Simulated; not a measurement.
# Ni5Cd, r2SCAN with spin-orbit coupling: a self-consistent calculation at fixed positions

Program: an electronic-structure code (development build), plane waves with its own PAW datasets. The cell is a known structure type with other elements put in, then strained and with its atoms displaced. It was generated, and needn't be a real material.

## Input

Lengths are in Å, energies in eV and positions fractional. Keys for the starting density, mixing and convergence are left out.

```yaml
crystal:
  lattice:
    - [2.446519, 4.225452, 0.041584]
    - [-2.393974, 4.195115, 0.010678]
    - [0.025168, 0.024572, 4.048605]
  atoms:
    - { symbol: Ni, position: [0.535843, 0.470549, 0.477564] }
    - { symbol: Ni, position: [0.523818, 0.991523, 0.528136] }
    - { symbol: Ni, position: [0.987884, 0.483635, 0.505052] }
    - { symbol: Cd, position: [0.979871, 0.999927, 0.977437] }
    - { symbol: Ni, position: [0.308199, 0.332376, 0.009718] }
    - { symbol: Ni, position: [0.672281, 0.683663, 0.004593] }
kpoints:
  mp_grid: { grid: [4, 4, 5], shift: [0.5, 0.0, 0.5] }
magnetization:
  noncollinear: true
  spin_orbit: true
scf:
  occupations: { method: fermi_dirac, width: 0.0136 }
hamiltonian:
  pseudopotentials: { kind: paw_fr }
  xc: r2scan
basis:
  ecutwfc: 500
```

## Result

- Free energy: -37477.2051 eV per cell, -6246.2009 eV per atom (its zero depends on the PAW datasets)
- Energy extrapolated to zero smearing: -37477.2020 eV per cell
- Valence electrons: 110
- k-points at the start of the run: 40
- Spin: spinor wavefunctions, with every site's spin moment under 0.01 μB

Electrons near each atom are the smooth valence density's integral over a sphere (radii in Å: Ni 1.38, Cd 1.40). The spheres may overlap, only waves up to 11 Å⁻¹ are summed, and the values aren't ionic charges.

| Atom | Electrons |
|---|---|
| Ni 1 | 17.79 |
| Ni 2 | 17.87 |
| Ni 3 | 17.87 |
| Cd 4 | 18.69 |
| Ni 5 | 17.73 |
| Ni 6 | 17.81 |

Long-wave Fourier components of the smooth valence density, as its integral over the cell times exp(-iG·r), in electrons:

| h k l | d, Å | Re | Im |
|---|---|---|---|
| 1 0 0 | 4.219 | -11.8 | 8.20 |
| 1 1 0 | 4.210 | -18.6 | -0.06 |
| 0 1 0 | 4.174 | -13.0 | -2.89 |
| 0 0 1 | 4.048 | 0.75 | 1.88 |
| 1 0 1 | 2.946 | 14.0 | -2.74 |
| 1 1 1 | 2.936 | 9.12 | 1.08 |
| 0 1 -1 | 2.913 | 15.0 | -2.48 |
| 1 1 -1 | 2.900 | 9.30 | 5.16 |
| 0 1 1 | 2.899 | 13.4 | 9.94 |
| 1 0 -1 | 2.896 | 15.1 | -7.22 |
| 2 1 0 | 2.441 | 22.8 | 1.73 |
| 1 -1 0 | 2.420 | 22.4 | 2.03 |
| 1 2 0 | 2.415 | 22.4 | 2.64 |
| 2 0 0 | 2.109 | 26.3 | -5.59 |

A later search on this cell and these settings reached a state 50 meV per atom lower, so the state above isn't the ground state.
